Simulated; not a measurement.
# PtS4O2, HSE06: a self-consistent calculation at fixed positions

Program: an electronic-structure code (development build), plane waves with its own PAW datasets. The system is an isolated atom, molecule or cluster in a periodic box.

## Input

Lengths are in Å, energies in eV and positions fractional. Keys for the starting density, mixing and convergence are left out.

```yaml
crystal:
  lattice:
    - [14.883322, 0.0, 0.0]
    - [0.0, 14.883322, 0.0]
    - [0.0, 0.0, 14.883322]
  atoms:
    - { symbol: Pt, position: [0.5, 0.5, 0.5] }
    - { symbol: S, position: [0.641921082, 0.5, 0.5] }
    - { symbol: S, position: [0.5, 0.641921082, 0.5] }
    - { symbol: S, position: [0.358078918, 0.5, 0.5] }
    - { symbol: S, position: [0.5, 0.358078918, 0.5] }
    - { symbol: O, position: [0.5, 0.5, 0.611657385] }
    - { symbol: O, position: [0.5, 0.5, 0.388342615] }
kpoints:
  mp_grid: { grid: [1, 1, 1], shift: [0, 0, 0] }
magnetization:
  spin_polarized: false
scf:
  occupations: { method: fermi_dirac }
hamiltonian:
  pseudopotentials: { kind: paw }
  xc: hse06
basis:
  ecutwfc: 420
```

## Result

- Free energy: -17248.8330 eV per cell, -2464.1190 eV per atom (its zero depends on the PAW datasets)
- Valence electrons: 54
- k-points at the start of the run: 1
- Spin: not polarised

Electrons near each atom are the smooth valence density's integral over a sphere (radii in Å: Pt 1.40, S 1.32, O 0.95). The spheres may overlap, only waves up to 11 Å⁻¹ are summed, and the values aren't ionic charges.

| Atom | Electrons |
|---|---|
| Pt 1 | 19.63 |
| S 2 | 5.31 |
| S 3 | 5.31 |
| S 4 | 5.31 |
| S 5 | 5.31 |
| O 6 | 5.76 |
| O 7 | 5.76 |

Long-wave Fourier components of the smooth valence density, as its integral over the cell times exp(-iG·r), in electrons:

| h k l | d, Å | Re | Im |
|---|---|---|---|
| 0 0 1 | 14.883 | -49.7 | 0.00 |
| 0 1 0 | 14.883 | -48.2 | 0.00 |
| 1 0 0 | 14.883 | -48.2 | 0.00 |
| 0 1 1 | 10.524 | 44.1 | 0.00 |
| 0 1 -1 | 10.524 | 44.1 | 0.00 |
| 1 0 1 | 10.524 | 44.1 | 0.00 |
| 1 0 -1 | 10.524 | 44.1 | 0.00 |
| 1 1 0 | 10.524 | 42.8 | 0.00 |
| 1 -1 0 | 10.524 | 42.8 | 0.00 |
| 1 1 1 | 8.593 | -38.9 | 0.00 |
| 1 1 -1 | 8.593 | -38.9 | 0.00 |
| 1 -1 1 | 8.593 | -38.9 | 0.00 |
| 1 -1 -1 | 8.593 | -38.9 | 0.00 |
| 0 0 2 | 7.442 | 38.8 | 0.00 |

This state isn't known to be the ground state.
